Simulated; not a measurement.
# Ni2Cl3Mg, r2SCAN: a self-consistent calculation at fixed positions

Program: an electronic-structure code (development build), plane waves with its own PAW datasets. The cell is a crystal's, with a point defect. It was generated, and needn't be a real material.

## Input

Lengths are in Å, energies in eV and positions fractional. Keys for the starting density, mixing and convergence are left out.

```yaml
crystal:
  lattice:
    - [5.205586, 2.93539, -0.074289]
    - [-1.675882, 2.832656, -0.007356]
    - [-0.085385, -1.951877, 5.430951]
  atoms:
    - { symbol: Ni, position: [0.998694, 0.019715, 0.017071] }
    - { symbol: Ni, position: [0.522998, 0.454461, 0.001015] }
    - { symbol: Cl, position: [0.106072, 0.324319, 0.784077] }
    - { symbol: Mg, position: [0.621451, 0.871983, 0.737035] }
    - { symbol: Cl, position: [0.374362, 0.084228, 0.211578] }
    - { symbol: Cl, position: [0.871566, 0.584303, 0.271813] }
kpoints:
  mp_grid: { grid: [3, 6, 4], shift: [0.0, 0.5, 0.5] }
magnetization:
  spin_polarized: false
scf:
  occupations: { method: fermi_dirac }
  lower_state_search: "off"
hamiltonian:
  pseudopotentials: { kind: paw }
  xc: r2scan
basis:
  ecutwfc: 500
```

## Result

- Free energy: -16869.4611 eV per cell, -2811.5769 eV per atom (its zero depends on the PAW datasets)
- Energy extrapolated to zero smearing: -16869.3744 eV per cell
- Valence electrons: 67
- k-points at the start of the run: 36
- Spin: not polarised

Electrons near each atom are the smooth valence density's integral over a sphere (radii in Å: Ni 1.38, Cl 1.28, Mg 1.40). The spheres may overlap, only waves up to 11 Å⁻¹ are summed, and the values aren't ionic charges.

| Atom | Electrons |
|---|---|
| Ni 1 | 17.89 |
| Ni 2 | 17.78 |
| Cl 3 | 6.38 |
| Mg 4 | 9.04 |
| Cl 5 | 6.40 |
| Cl 6 | 6.30 |

Long-wave Fourier components of the smooth valence density, as its integral over the cell times exp(-iG·r), in electrons:

| h k l | d, Å | Re | Im |
|---|---|---|---|
| 1 0 0 | 5.848 | -1.69 | 5.07 |
| 0 0 1 | 5.413 | 33.7 | 1.19 |
| 1 0 -1 | 4.454 | 2.36 | 3.58 |
| 1 0 1 | 3.620 | -2.68 | -3.39 |
| 0 1 -1 | 3.153 | 2.94 | -9.41 |
| 0 1 0 | 3.144 | 3.84 | -3.94 |
| 2 0 0 | 2.924 | 27.3 | -7.22 |
| 1 -1 0 | 2.866 | 24.3 | -0.10 |
| 2 0 -1 | 2.827 | 9.72 | -3.24 |
| 1 1 -1 | 2.822 | 26.0 | 5.04 |
| 1 -1 1 | 2.731 | 9.45 | -3.26 |
| 0 0 2 | 2.707 | 10.6 | -2.95 |
| 1 1 0 | 2.681 | 10.6 | -2.63 |
| 1 0 -2 | 2.675 | 2.72 | -1.72 |

This state isn't known to be the ground state.
